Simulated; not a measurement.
# Au4Bi2, r2SCAN: a self-consistent calculation at fixed positions

Program: an electronic-structure code (development build), plane waves with its own PAW datasets. The cell is a crystal's, with a point defect. It was generated, and needn't be a real material.

## Input

Lengths are in Å, energies in eV and positions fractional. Keys for the starting density, mixing and convergence are left out.

```yaml
crystal:
  lattice:
    - [-0.004239, 3.926985, 4.070168]
    - [4.004104, -0.031146, 4.097076]
    - [3.938836, 3.888624, 0.034122]
  atoms:
    - { symbol: Au, position: [0.938263, 0.980334, 0.110483] }
    - { symbol: Bi, position: [0.27025, 0.293628, 0.209956] }
    - { symbol: Au, position: [0.565906, 0.63109, 0.606347] }
    - { symbol: Au, position: [0.11447, 0.587908, 0.652304] }
    - { symbol: Bi, position: [0.551855, 0.669334, 0.163489] }
    - { symbol: Au, position: [0.592729, 0.038708, 0.732749] }
kpoints:
  mp_grid: { grid: [4, 4, 4], shift: [0.0, 0.0, 0.5] }
magnetization:
  spin_polarized: false
scf:
  occupations: { method: fermi_dirac }
  lower_state_search: "off"
hamiltonian:
  pseudopotentials: { kind: paw }
  xc: r2scan
basis:
  ecutwfc: 500
```

## Result

- Free energy: -77471.7426 eV per cell, -12911.9571 eV per atom (its zero depends on the PAW datasets)
- Energy extrapolated to zero smearing: -77471.7181 eV per cell
- Valence electrons: 106
- k-points at the start of the run: 32
- Spin: not polarised

Electrons near each atom are the smooth valence density's integral over a sphere (radii in Å: Au 1.40, Bi 1.40). The spheres may overlap, only waves up to 11 Å⁻¹ are summed, and the values aren't ionic charges.

| Atom | Electrons |
|---|---|
| Au 1 | 17.76 |
| Bi 2 | 12.80 |
| Au 3 | 18.12 |
| Au 4 | 18.01 |
| Bi 5 | 13.41 |
| Au 6 | 18.17 |

Long-wave Fourier components of the smooth valence density, as its integral over the cell times exp(-iG·r), in electrons:

| h k l | d, Å | Re | Im |
|---|---|---|---|
| 0 1 0 | 4.651 | -1.70 | 16.5 |
| 1 0 0 | 4.610 | -12.9 | 2.87 |
| 1 1 1 | 4.601 | -5.92 | -8.35 |
| 0 0 1 | 4.550 | -2.21 | 7.23 |
| 1 1 0 | 4.066 | -4.25 | 11.8 |
| 0 1 1 | 3.973 | 10.9 | -13.1 |
| 1 0 1 | 3.923 | 3.18 | -6.76 |
| 1 2 1 | 2.864 | 16.1 | -13.3 |
| 2 1 1 | 2.826 | 17.0 | -4.18 |
| 0 1 -1 | 2.820 | 24.0 | -3.19 |
| 1 0 -1 | 2.820 | 13.3 | 11.1 |
| 1 -1 0 | 2.816 | 12.2 | 18.9 |
| 1 1 2 | 2.767 | 17.8 | -18.2 |
| 1 2 0 | 2.452 | 13.6 | 21.8 |

This state isn't known to be the ground state.
